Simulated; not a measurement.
# MgF3, PBE: a self-consistent calculation at fixed positions

Program: an electronic-structure code (development build), plane waves with its own PAW datasets. The system is an isolated atom, molecule or cluster in a periodic box.

## Input

Lengths are in Å, energies in eV and positions fractional. Keys for the starting density, mixing and convergence are left out.

```yaml
crystal:
  lattice:
    - [12.85046, 0.0, 0.0]
    - [0.0, 12.85046, 0.0]
    - [0.0, 0.0, 12.85046]
  atoms:
    - { symbol: Mg, position: [0.5, 0.5, 0.5] }
    - { symbol: F, position: [0.640365933, 0.5, 0.557664685] }
    - { symbol: F, position: [0.429817034, 0.621560464, 0.557664685] }
    - { symbol: F, position: [0.429817034, 0.378439536, 0.557664685] }
kpoints:
  mp_grid: { grid: [1, 1, 1], shift: [0.0, 0.0, 0.0] }
magnetization:
  spin_polarized: false
scf:
  occupations: { method: fermi_dirac }
  lower_state_search: "off"
hamiltonian:
  pseudopotentials: { kind: paw }
  xc: pbe
basis:
  ecutwfc: 420
```

## Result

- Free energy: -4347.5089 eV per cell, -1086.8772 eV per atom (its zero depends on the PAW datasets)
- Energy extrapolated to zero smearing: -4347.3636 eV per cell
- Valence electrons: 31
- k-points at the start of the run: 1
- Spin: not polarised

Electrons near each atom are the smooth valence density's integral over a sphere (radii in Å: Mg 1.40, F 0.96). The spheres may overlap, only waves up to 11 Å⁻¹ are summed, and the values aren't ionic charges.

| Atom | Electrons |
|---|---|
| Mg 1 | 9.28 |
| F 2 | 6.55 |
| F 3 | 6.55 |
| F 4 | 6.55 |

Long-wave Fourier components of the smooth valence density, as its integral over the cell times exp(-iG·r), in electrons:

| h k l | d, Å | Re | Im |
|---|---|---|---|
| 0 0 1 | 12.851 | -29.1 | 7.78 |
| 0 1 0 | 12.851 | -26.4 | 0.00 |
| 1 0 0 | 12.851 | -26.4 | -0.59 |
| 0 1 1 | 9.087 | 24.9 | -6.24 |
| 0 1 -1 | 9.087 | 24.9 | 6.24 |
| 1 0 1 | 9.087 | 25.1 | -5.70 |
| 1 0 -1 | 9.087 | 24.7 | 6.78 |
| 1 1 0 | 9.087 | 22.4 | -1.11 |
| 1 -1 0 | 9.087 | 22.4 | -1.11 |
| 1 1 1 | 7.419 | -20.8 | 5.91 |
| 1 1 -1 | 7.419 | -21.6 | -3.87 |
| 1 -1 1 | 7.419 | -20.8 | 5.91 |
| 1 -1 -1 | 7.419 | -21.6 | -3.87 |
| 0 0 2 | 6.425 | 23.9 | -13.8 |

This state isn't known to be the ground state.
